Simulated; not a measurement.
# Os2O4, PBE +U with spin-orbit coupling: a self-consistent calculation at fixed positions

Program: an electronic-structure code (development build), plane waves with its own PAW datasets. The cell is a known structure type with other elements put in, at an estimated volume. It was generated, and needn't be a real material.

## Input

Lengths are in Å, energies in eV and positions fractional. Keys for the starting density, mixing and convergence are left out.

```yaml
crystal:
  lattice:
    - [4.55045449, 0.0, 0.0]
    - [0.0, 4.55045449, 0.0]
    - [0.0, 0.0, 2.99124889]
  atoms:
    - { symbol: Os, position: [0.0, 0.0, 0.0] }
    - { symbol: Os, position: [0.5, 0.5, 0.5] }
    - { symbol: O, position: [0.304, 0.304, 0.0] }
    - { symbol: O, position: [0.696, 0.696, 0.0] }
    - { symbol: O, position: [0.804, 0.196, 0.5] }
    - { symbol: O, position: [0.196, 0.804, 0.5] }
kpoints:
  mp_grid: { grid: [4, 4, 6], shift: [0.5, 0.5, 0.5] }
magnetization:
  noncollinear: true
  spin_orbit: true
scf:
  occupations: { method: gaussian, width: 0.0578 }
hamiltonian:
  pseudopotentials: { kind: paw_fr }
  xc: pbe
  hubbard:
    projectors: all-electron-ortho-atomic
    sites: [{ species: Os, l: d, u_eff: 1.6 }]
    double_counting: amf
basis:
  ecutwfc: 420
```

## Result

- Free energy: -25093.4225 eV per cell, -4182.2371 eV per atom (its zero depends on the PAW datasets)
- Energy extrapolated to zero smearing: -25093.4222 eV per cell
- Valence electrons: 56
- k-points at the start of the run: 9
- Spin: spinor wavefunctions, with every site's spin moment under 0.01 μB

Electrons near each atom are the smooth valence density's integral over a sphere (radii in Å: Os 1.40, O 0.95). The spheres may overlap, only waves up to 11 Å⁻¹ are summed, and the values aren't ionic charges.

| Atom | Electrons |
|---|---|
| Os 1 | 15.71 |
| Os 2 | 15.71 |
| O 3 | 5.86 |
| O 4 | 5.86 |
| O 5 | 5.86 |
| O 6 | 5.86 |

Eigenvalues of the Hubbard occupation matrices (spin and orbital together):

- Os 1 5d: 0.37 0.37 0.39 0.39 0.50 0.50 0.83 0.83 0.96 0.96
- Os 2 5d: 0.37 0.37 0.39 0.39 0.50 0.50 0.83 0.83 0.96 0.96

Long-wave Fourier components of the smooth valence density, as its integral over the cell times exp(-iG·r), in electrons:

| h k l | d, Å | Re | Im |
|---|---|---|---|
| 1 1 0 | 3.218 | 21.1 | 0.00 |
| 1 -1 0 | 3.218 | 21.1 | 0.00 |
| 0 1 1 | 2.500 | 9.43 | 0.00 |
| 0 1 -1 | 2.500 | 9.43 | 0.00 |
| 1 0 1 | 2.500 | 9.43 | 0.00 |
| 1 0 -1 | 2.500 | 9.43 | 0.00 |
| 0 2 0 | 2.275 | 1.92 | 0.00 |
| 2 0 0 | 2.275 | 1.92 | 0.00 |
| 1 1 1 | 2.191 | -11.9 | 0.00 |
| 1 1 -1 | 2.191 | -11.9 | 0.00 |
| 1 -1 1 | 2.191 | 11.9 | 0.00 |
| 1 -1 -1 | 2.191 | 11.9 | 0.00 |
| 1 2 0 | 2.035 | 7.39 | 0.00 |
| 1 -2 0 | 2.035 | -7.39 | 0.00 |

This state isn't known to be the ground state.
